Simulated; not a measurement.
# Pr4Ag2, r2SCAN: a self-consistent calculation at fixed positions

Program: an electronic-structure code (development build), plane waves with its own PAW datasets. The cell is a known structure type with other elements put in, then strained and with its atoms displaced. It was generated, and needn't be a real material.

## Input

Lengths are in Å, energies in eV and positions fractional. Keys for the starting density, mixing and convergence are left out.

```yaml
crystal:
  lattice:
    - [0.06701, -0.006407, 6.058306]
    - [3.885188, -3.964966, 3.076835]
    - [3.797228, 3.944016, -2.989793]
  atoms:
    - { symbol: Pr, position: [0.676592, 0.484674, 0.829319], spin: 2.0 }
    - { symbol: Pr, position: [0.154162, 0.185587, 0.50683], spin: 2.0 }
    - { symbol: Pr, position: [0.339489, 0.504105, 0.165183], spin: 2.0 }
    - { symbol: Pr, position: [0.805648, 0.806444, 0.475715], spin: 2.0 }
    - { symbol: Ag, position: [0.260466, 0.992588, 0.003003] }
    - { symbol: Ag, position: [0.768565, 0.002951, 0.999582] }
kpoints:
  mp_grid: { grid: [4, 3, 4], shift: [0.0, 0.5, 0.0] }
magnetization:
  spin_polarized: true
scf:
  occupations: { method: gaussian, width: 0.0441 }
hamiltonian:
  pseudopotentials: { kind: paw }
  xc: r2scan
basis:
  ecutwfc: 500
```

## Result

- Free energy: -43003.5173 eV per cell, -7167.2529 eV per atom (its zero depends on the PAW datasets)
- Energy extrapolated to zero smearing: -43003.5123 eV per cell
- Valence electrons: 90
- k-points at the start of the run: 26
- Spin: collinear
- Total spin moment of the cell: about 13.9 μB

Electrons near each atom are the smooth valence density's integral over a sphere (radii in Å: Pr 1.40, Ag 1.40). The spheres may overlap, only waves up to 11 Å⁻¹ are summed, and the values aren't ionic charges. The spin moments are the program's own, from other spheres that don't overlap.

| Atom | Electrons | Spin moment, μB |
|---|---|---|
| Pr 1 | 10.47 | 2.72 |
| Pr 2 | 10.47 | 2.74 |
| Pr 3 | 10.47 | 2.73 |
| Pr 4 | 10.48 | 2.69 |
| Ag 5 | 18.13 | 0.04 |
| Ag 6 | 18.12 | 0.04 |

Long-wave Fourier components of the smooth valence density, as its integral over the cell times exp(-iG·r), in electrons:

| h k l | d, Å | Re | Im |
|---|---|---|---|
| 0 1 0 | 5.523 | 21.1 | -0.04 |
| 0 0 1 | 5.493 | 23.6 | -1.18 |
| 1 1 -1 | 4.812 | 4.26 | 1.13 |
| 1 1 0 | 4.809 | -0.08 | -2.09 |
| 1 0 0 | 4.803 | 0.17 | 1.41 |
| 1 0 -1 | 4.705 | 0.70 | -1.42 |
| 0 1 -1 | 3.951 | 14.3 | 0.72 |
| 0 1 1 | 3.841 | 18.6 | -0.52 |
| 1 2 -1 | 3.060 | 18.5 | 1.24 |
| 1 0 1 | 3.046 | -15.3 | -0.42 |
| 1 2 0 | 3.033 | -15.1 | -2.16 |
| 2 1 -1 | 3.029 | -2.57 | 5.58 |
| 1 -1 0 | 3.028 | 16.1 | 0.75 |
| 1 1 -2 | 3.023 | -15.0 | 0.21 |

This state isn't known to be the ground state. An open f shell has many self-consistent states, and a run often ends in a higher one.
